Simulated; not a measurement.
# LuAl8Cd4, r2SCAN: a self-consistent calculation at fixed positions

Program: an electronic-structure code (development build), plane waves with its own PAW datasets. The cell is a known structure type with other elements put in, then strained and with its atoms displaced. It was generated, and needn't be a real material.

## Input

Lengths are in Å, energies in eV and positions fractional. Keys for the starting density, mixing and convergence are left out.

```yaml
crystal:
  lattice:
    - [0.063948, 0.129025, 5.197163]
    - [4.529631, -4.479373, 2.542294]
    - [4.560219, 4.573908, -2.431673]
  atoms:
    - { symbol: Lu, position: [0.023777, 0.024199, 0.015191] }
    - { symbol: Al, position: [0.493796, 0.749472, 0.75808] }
    - { symbol: Al, position: [0.287345, 0.180966, 0.798515] }
    - { symbol: Al, position: [0.497451, 0.222537, 0.223597] }
    - { symbol: Al, position: [0.696268, 0.752771, 0.214996] }
    - { symbol: Al, position: [0.961747, 0.350376, 0.312583] }
    - { symbol: Al, position: [0.317166, 0.709791, 0.323612] }
    - { symbol: Al, position: [0.00727, 0.664792, 0.662043] }
    - { symbol: Al, position: [0.611576, 0.359576, 0.626441] }
    - { symbol: Cd, position: [0.511202, 0.008635, 0.461695] }
    - { symbol: Cd, position: [0.498877, 0.47132, 0.998792] }
    - { symbol: Cd, position: [0.006689, 0.02008, 0.502181] }
    - { symbol: Cd, position: [0.002583, 0.495806, 0.97687] }
kpoints:
  mp_grid: { grid: [4, 3, 3], shift: [0.0, 0.5, 0.5] }
magnetization:
  spin_polarized: false
scf:
  occupations: { method: fermi_dirac }
  lower_state_search: "off"
hamiltonian:
  pseudopotentials: { kind: paw }
  xc: r2scan
basis:
  ecutwfc: 500
```

## Result

- Free energy: -52133.2872 eV per cell, -4010.2529 eV per atom (its zero depends on the PAW datasets)
- Energy extrapolated to zero smearing: -52133.2020 eV per cell
- Valence electrons: 129
- k-points at the start of the run: 19
- Spin: not polarised

Electrons near each atom are the smooth valence density's integral over a sphere (radii in Å: Lu 1.40, Al 1.40, Cd 1.40). The spheres may overlap, only waves up to 11 Å⁻¹ are summed, and the values aren't ionic charges.

| Atom | Electrons |
|---|---|
| Lu 1 | 22.96 |
| Al 2 | 2.28 |
| Al 3 | 2.31 |
| Al 4 | 2.53 |
| Al 5 | 2.37 |
| Al 6 | 2.25 |
| Al 7 | 2.29 |
| Al 8 | 2.12 |
| Al 9 | 2.11 |
| Cd 10 | 19.39 |
| Cd 11 | 19.37 |
| Cd 12 | 19.29 |
| Cd 13 | 19.29 |

Long-wave Fourier components of the smooth valence density, as its integral over the cell times exp(-iG·r), in electrons:

| h k l | d, Å | Re | Im |
|---|---|---|---|
| 0 0 1 | 6.520 | 20.1 | -4.07 |
| 0 1 0 | 6.392 | 19.5 | -9.65 |
| 1 0 0 | 4.615 | 17.9 | -3.32 |
| 0 1 -1 | 4.586 | -42.2 | 4.15 |
| 1 1 0 | 4.554 | 18.0 | -4.89 |
| 0 1 1 | 4.543 | -43.5 | -12.0 |
| 1 0 -1 | 4.462 | 17.5 | -8.45 |
| 1 1 -1 | 4.426 | 17.3 | -2.66 |
| 1 0 1 | 3.320 | 17.6 | 0.15 |
| 1 1 1 | 3.289 | 15.7 | -2.39 |
| 0 0 2 | 3.260 | 68.3 | 6.71 |
| 1 -1 0 | 3.251 | 17.3 | -0.97 |
| 0 2 0 | 3.196 | 68.0 | -5.08 |
| 1 -1 -1 | 3.189 | 17.2 | -3.46 |

This state isn't known to be the ground state.
